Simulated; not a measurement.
# EuBF4Si, r2SCAN: a self-consistent calculation at fixed positions

Program: an electronic-structure code (development build), plane waves with its own PAW datasets. The cell is a known structure type with other elements put in, then strained and with its atoms displaced. It was generated, and needn't be a real material.

## Input

Lengths are in Å, energies in eV and positions fractional. Keys for the starting density, mixing and convergence are left out.

```yaml
crystal:
  lattice:
    - [0.050253, 5.134883, 0.000654]
    - [5.176989, 0.050253, 0.034598]
    - [2.586844, 2.592061, -3.734251]
  atoms:
    - { symbol: Eu, position: [0.497997, 0.566981, 0.001847] }
    - { symbol: B, position: [0.717506, 0.275929, 0.502016] }
    - { symbol: F, position: [0.298513, 0.395866, 0.743742] }
    - { symbol: F, position: [0.558001, 0.982662, 0.301736] }
    - { symbol: F, position: [0.961213, 0.830567, 0.753724] }
    - { symbol: F, position: [0.063959, 0.753113, 0.279826] }
    - { symbol: Si, position: [0.01472, 0.969711, 0.016442] }
kpoints:
  mp_grid: { grid: [4, 4, 5], shift: [0.5, 0.5, 0.0] }
magnetization:
  spin_polarized: false
scf:
  occupations: { method: gaussian, width: 0.2783 }
  lower_state_search: standard
hamiltonian:
  pseudopotentials: { kind: paw }
  xc: r2scan
basis:
  ecutwfc: 500
```

## Result

- Free energy: -12804.3255 eV per cell, -1829.1894 eV per atom (its zero depends on the PAW datasets)
- Energy extrapolated to zero smearing: -12804.2413 eV per cell
- Valence electrons: 52
- k-points at the start of the run: 40
- Spin: not polarised

Electrons near each atom are the smooth valence density's integral over a sphere (radii in Å: Eu 1.40, B 1.15, F 0.96, Si 1.40). The spheres may overlap, only waves up to 11 Å⁻¹ are summed, and the values aren't ionic charges.

| Atom | Electrons |
|---|---|
| Eu 1 | 14.74 |
| B 2 | 2.14 |
| F 3 | 6.71 |
| F 4 | 6.67 |
| F 5 | 6.78 |
| F 6 | 6.96 |
| Si 7 | 5.71 |

Long-wave Fourier components of the smooth valence density, as its integral over the cell times exp(-iG·r), in electrons:

| h k l | d, Å | Re | Im |
|---|---|---|---|
| 0 1 0 | 4.288 | -5.16 | 11.9 |
| 1 0 0 | 4.237 | -6.77 | -3.03 |
| 1 0 1 | 4.237 | -4.74 | 1.95 |
| 0 1 1 | 4.233 | -5.66 | -1.61 |
| 0 0 1 | 3.752 | 8.16 | 0.34 |
| 1 1 1 | 3.681 | 6.84 | -3.61 |
| 1 -1 0 | 3.610 | 11.1 | 0.07 |
| 1 1 0 | 2.641 | 6.05 | 12.2 |
| 1 1 2 | 2.615 | 9.43 | -20.5 |
| 1 -1 1 | 2.614 | 9.09 | 17.2 |
| 1 -1 -1 | 2.589 | 12.4 | -9.83 |
| 0 2 1 | 2.588 | -1.51 | -8.05 |
| 2 0 1 | 2.567 | -3.76 | -4.59 |
| 0 1 -1 | 2.264 | -11.2 | 8.09 |

This state isn't known to be the ground state.
